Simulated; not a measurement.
# Bi2SeBrO4, PBE: a self-consistent calculation at fixed positions

Program: an electronic-structure code (development build), plane waves with its own PAW datasets. The cell is a known structure type with other elements put in, then strained and with its atoms displaced. It was generated, and needn't be a real material.

## Input

Lengths are in Å, energies in eV and positions fractional. Keys for the starting density, mixing and convergence are left out.

```yaml
crystal:
  lattice:
    - [3.888404, -0.024252, 0.084612]
    - [-0.024252, 3.885443, 0.068489]
    - [0.198364, 0.160563, 9.235968]
  atoms:
    - { symbol: Bi, position: [0.519164, 0.476461, 0.734755] }
    - { symbol: Bi, position: [0.480984, 0.51595, 0.261807] }
    - { symbol: Se, position: [0.952706, 0.025751, 0.015534] }
    - { symbol: Br, position: [0.020751, 0.049582, 0.494995] }
    - { symbol: O, position: [0.529437, 0.013474, 0.824717] }
    - { symbol: O, position: [0.97222, 0.509279, 0.867213] }
    - { symbol: O, position: [0.509724, 0.994872, 0.166643] }
    - { symbol: O, position: [0.984414, 0.468061, 0.149981] }
kpoints:
  mp_grid: { grid: [5, 5, 2], shift: [0.5, 0.0, 0.0] }
magnetization:
  spin_polarized: false
scf:
  occupations: { method: methfessel_paxton, width: 0.1368 }
  lower_state_search: "off"
hamiltonian:
  pseudopotentials: { kind: paw }
  xc: pbe
basis:
  ecutwfc: 420
```

## Result

- Free energy: -35309.2992 eV per cell, -4413.6624 eV per atom (its zero depends on the PAW datasets)
- Energy extrapolated to zero smearing: -35309.2985 eV per cell
- Valence electrons: 77
- k-points at the start of the run: 26
- Spin: not polarised

Electrons near each atom are the smooth valence density's integral over a sphere (radii in Å: Bi 1.40, Se 1.40, Br 1.40, O 0.95). The spheres may overlap, only waves up to 11 Å⁻¹ are summed, and the values aren't ionic charges.

| Atom | Electrons |
|---|---|
| Bi 1 | 12.91 |
| Bi 2 | 12.89 |
| Se 3 | 14.55 |
| Br 4 | 6.07 |
| O 5 | 5.68 |
| O 6 | 5.55 |
| O 7 | 5.68 |
| O 8 | 5.63 |

Long-wave Fourier components of the smooth valence density, as its integral over the cell times exp(-iG·r), in electrons:

| h k l | d, Å | Re | Im |
|---|---|---|---|
| 0 0 1 | 9.225 | 19.2 | -1.89 |
| 0 0 2 | 4.613 | -11.7 | -2.69 |
| 1 0 0 | 3.885 | -3.65 | 5.61 |
| 0 1 0 | 3.883 | -3.10 | -4.67 |
| 1 0 1 | 3.638 | 7.86 | 3.63 |
| 0 1 1 | 3.625 | 9.73 | -1.88 |
| 0 1 -1 | 3.535 | 6.74 | -0.37 |
| 1 0 -1 | 3.526 | 13.1 | 6.90 |
| 0 0 3 | 3.075 | -5.39 | -2.69 |
| 1 0 2 | 3.038 | 31.7 | 0.82 |
| 0 1 2 | 3.024 | 24.3 | -3.86 |
| 0 1 -2 | 2.920 | 25.8 | 0.31 |
| 1 0 -2 | 2.910 | 30.2 | 2.80 |
| 1 -1 0 | 2.766 | 8.59 | 4.87 |

This state isn't known to be the ground state.
